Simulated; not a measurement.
# H2Cr2SrKMgCl3, a composed functional: a self-consistent calculation at fixed positions

Program: an electronic-structure code (development build), plane waves with its own PAW datasets. The cell is a stack of two films. It was generated, and needn't be a real material.

## Input

Lengths are in Å, energies in eV and positions fractional. Keys for the starting density, mixing and convergence are left out.

```yaml
crystal:
  lattice:
    - [4.589934, -0.080049, -0.017195]
    - [0.078384, -4.528832, -0.021222]
    - [-0.035386, 0.044599, 9.148694]
  atoms:
    - { symbol: H, position: [0.007191, 0.647919, 0.045985] }
    - { symbol: H, position: [0.773863, 0.129845, 0.195694] }
    - { symbol: Cr, position: [0.344373, 0.585054, 0.08602] }
    - { symbol: Cr, position: [0.510101, 0.098188, 0.201918] }
    - { symbol: Sr, position: [0.913714, 0.643095, 0.320124] }
    - { symbol: K, position: [0.196956, 0.874455, 0.579152] }
    - { symbol: Mg, position: [0.6754, 0.355898, 0.806246] }
    - { symbol: Cl, position: [0.157971, 0.402214, 0.819649] }
    - { symbol: Cl, position: [0.676553, 0.387717, 0.550475] }
    - { symbol: Cl, position: [0.701598, 0.875334, 0.811284] }
kpoints:
  mp_grid: { grid: [4, 4, 2], shift: [0.5, 0.5, 0.0] }
magnetization:
  spin_polarized: false
scf:
  occupations: { method: fermi_dirac }
  lower_state_search: "off"
hamiltonian:
  pseudopotentials: { kind: paw }
  xc: { exchange: slater, correlation: lyp }
basis:
  ecutwfc: 420
```

## Result

- Free energy: -16475.2600 eV per cell, -1647.5260 eV per atom (its zero depends on the PAW datasets)
- Energy extrapolated to zero smearing: -16475.0760 eV per cell
- Valence electrons: 80
- k-points at the start of the run: 16
- Spin: not polarised

Electrons near each atom are the smooth valence density's integral over a sphere (radii in Å: H 0.66, Cr 1.40, Sr 1.40, K 1.40, Mg 1.40, Cl 1.28). The spheres may overlap, only waves up to 11 Å⁻¹ are summed, and the values aren't ionic charges.

| Atom | Electrons |
|---|---|
| H 1 | 0.65 |
| H 2 | 0.98 |
| Cr 3 | 13.24 |
| Cr 4 | 13.59 |
| Sr 5 | 8.17 |
| K 6 | 7.87 |
| Mg 7 | 9.63 |
| Cl 8 | 6.30 |
| Cl 9 | 6.25 |
| Cl 10 | 6.31 |

Long-wave Fourier components of the smooth valence density, as its integral over the cell times exp(-iG·r), in electrons:

| h k l | d, Å | Re | Im |
|---|---|---|---|
| 0 0 1 | 9.148 | 7.95 | -2.23 |
| 1 0 0 | 4.588 | -13.8 | 1.84 |
| 0 0 2 | 4.574 | -14.1 | -8.43 |
| 0 1 0 | 4.527 | -9.48 | 0.08 |
| 1 0 -1 | 4.113 | -4.17 | -11.8 |
| 1 0 1 | 4.089 | -16.6 | 1.36 |
| 0 1 -1 | 4.072 | -11.4 | 2.77 |
| 0 1 1 | 4.042 | -1.54 | -6.30 |
| 1 1 0 | 3.280 | 5.27 | 11.3 |
| 1 0 -2 | 3.251 | 19.8 | -23.6 |
| 0 1 -2 | 3.233 | -9.42 | 13.5 |
| 1 0 2 | 3.227 | -9.90 | -0.53 |
| 0 1 2 | 3.203 | -2.72 | 4.86 |
| 1 -1 0 | 3.168 | -13.7 | -8.06 |

This state isn't known to be the ground state.
